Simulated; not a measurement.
# CuHg2Ti, r2SCAN: a self-consistent calculation at fixed positions

Program: an electronic-structure code (development build), plane waves with its own PAW datasets. The cell is strained, with displaced atoms. It was generated, and needn't be a real material.

## Input

Lengths are in Å, energies in eV and positions fractional. Keys for the starting density, mixing and convergence are left out.

```yaml
crystal:
  lattice:
    - [-0.095602, 3.054971, 2.957345]
    - [2.929744, -0.054968, 2.916711]
    - [2.956385, 3.040978, -0.081609]
  atoms:
    - { symbol: Cu, position: [0.502363, 0.481553, 0.544552] }
    - { symbol: Hg, position: [0.761495, 0.770251, 0.747074] }
    - { symbol: Hg, position: [0.029639, 0.975203, 0.974783] }
    - { symbol: Ti, position: [0.239753, 0.242994, 0.27027] }
kpoints:
  mp_grid: { grid: [5, 5, 5], shift: [0.5, 0.0, 0.0] }
magnetization:
  spin_polarized: false
scf:
  occupations: { method: fermi_dirac, width: 0.1154 }
  lower_state_search: "off"
hamiltonian:
  pseudopotentials: { kind: paw }
  xc: r2scan
basis:
  ecutwfc: 500
```

## Result

- Free energy: -36788.1412 eV per cell, -9197.0353 eV per atom (its zero depends on the PAW datasets)
- Energy extrapolated to zero smearing: -36788.1042 eV per cell
- Valence electrons: 71
- k-points at the start of the run: 63
- Spin: not polarised

Electrons near each atom are the smooth valence density's integral over a sphere (radii in Å: Cu 1.40, Hg 1.40, Ti 1.40). The spheres may overlap, only waves up to 11 Å⁻¹ are summed, and the values aren't ionic charges.

| Atom | Electrons |
|---|---|
| Cu 1 | 19.07 |
| Hg 2 | 19.29 |
| Hg 3 | 19.35 |
| Ti 4 | 11.32 |

Long-wave Fourier components of the smooth valence density, as its integral over the cell times exp(-iG·r), in electrons:

| h k l | d, Å | Re | Im |
|---|---|---|---|
| 1 0 0 | 3.538 | -0.20 | 3.45 |
| 0 0 1 | 3.517 | -2.43 | 12.4 |
| 0 1 0 | 3.472 | 0.47 | 6.04 |
| 1 1 1 | 3.390 | -3.87 | -1.00 |
| 1 0 1 | 3.075 | 6.69 | -3.50 |
| 0 1 1 | 2.988 | 6.60 | 3.45 |
| 1 1 0 | 2.976 | 7.52 | 2.75 |
| 1 -1 0 | 2.168 | 34.2 | -3.92 |
| 0 1 -1 | 2.154 | 33.4 | 4.26 |
| 1 0 -1 | 2.153 | 33.5 | 0.46 |
| 2 1 1 | 2.123 | 33.5 | -4.67 |
| 1 1 2 | 2.119 | 32.1 | -5.00 |
| 1 2 1 | 2.067 | 32.2 | -0.80 |
| 1 -1 1 | 1.856 | -4.08 | 5.47 |

This state isn't known to be the ground state.
